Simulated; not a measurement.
# FeSi2, PBE: a self-consistent calculation at fixed positions

Program: an electronic-structure code (development build), plane waves with its own PAW datasets. The cell is strained, with displaced atoms. It was generated, and needn't be a real material.

## Input

Lengths are in Å, energies in eV and positions fractional. Keys for the starting density, mixing and convergence are left out.

```yaml
crystal:
  lattice:
    - [2.573206, -0.010143, -0.004872]
    - [-0.010143, 2.771286, -0.008799]
    - [-0.0093, -0.016797, 5.381795]
  atoms:
    - { symbol: Fe, position: [0.513895, 0.493516, 0.998121] }
    - { symbol: Si, position: [0.008754, 0.993502, 0.281532] }
    - { symbol: Si, position: [0.001508, 0.997109, 0.726712] }
kpoints:
  mp_grid: { grid: [7, 6, 4], shift: [0.5, 0.0, 0.0] }
magnetization:
  spin_polarized: false
scf:
  occupations: { method: fermi_dirac }
  lower_state_search: "off"
hamiltonian:
  pseudopotentials: { kind: paw }
  xc: pbe
basis:
  ecutwfc: 420
```

## Result

- Free energy: -5753.0631 eV per cell, -1917.6877 eV per atom (its zero depends on the PAW datasets)
- Energy extrapolated to zero smearing: -5753.0430 eV per cell
- Valence electrons: 24
- k-points at the start of the run: 86
- Spin: not polarised

Electrons near each atom are the smooth valence density's integral over a sphere (radii in Å: Fe 1.40, Si 1.40). The spheres may overlap, only waves up to 11 Å⁻¹ are summed, and the values aren't ionic charges.

| Atom | Electrons |
|---|---|
| Fe 1 | 16.53 |
| Si 2 | 3.70 |
| Si 3 | 3.77 |

Long-wave Fourier components of the smooth valence density, as its integral over the cell times exp(-iG·r), in electrons:

| h k l | d, Å | Re | Im |
|---|---|---|---|
| 0 0 1 | 5.382 | 13.4 | 0.20 |
| 0 1 0 | 2.771 | -9.34 | -0.40 |
| 0 0 2 | 2.691 | 9.38 | 0.34 |
| 1 0 0 | 2.573 | -9.17 | 0.88 |
| 0 1 -1 | 2.470 | -10.3 | -0.30 |
| 0 1 1 | 2.457 | -10.2 | -0.53 |
| 1 0 -1 | 2.325 | -9.67 | 0.96 |
| 1 0 1 | 2.318 | -9.69 | 0.74 |
| 0 1 -2 | 1.937 | -7.99 | -0.13 |
| 0 1 2 | 1.924 | -7.89 | -0.52 |
| 1 -1 0 | 1.893 | 7.80 | -1.01 |
| 1 1 0 | 1.879 | 7.77 | -0.36 |
| 1 0 -2 | 1.863 | -7.47 | 0.85 |
| 1 0 2 | 1.856 | -7.47 | 0.47 |

This state isn't known to be the ground state.
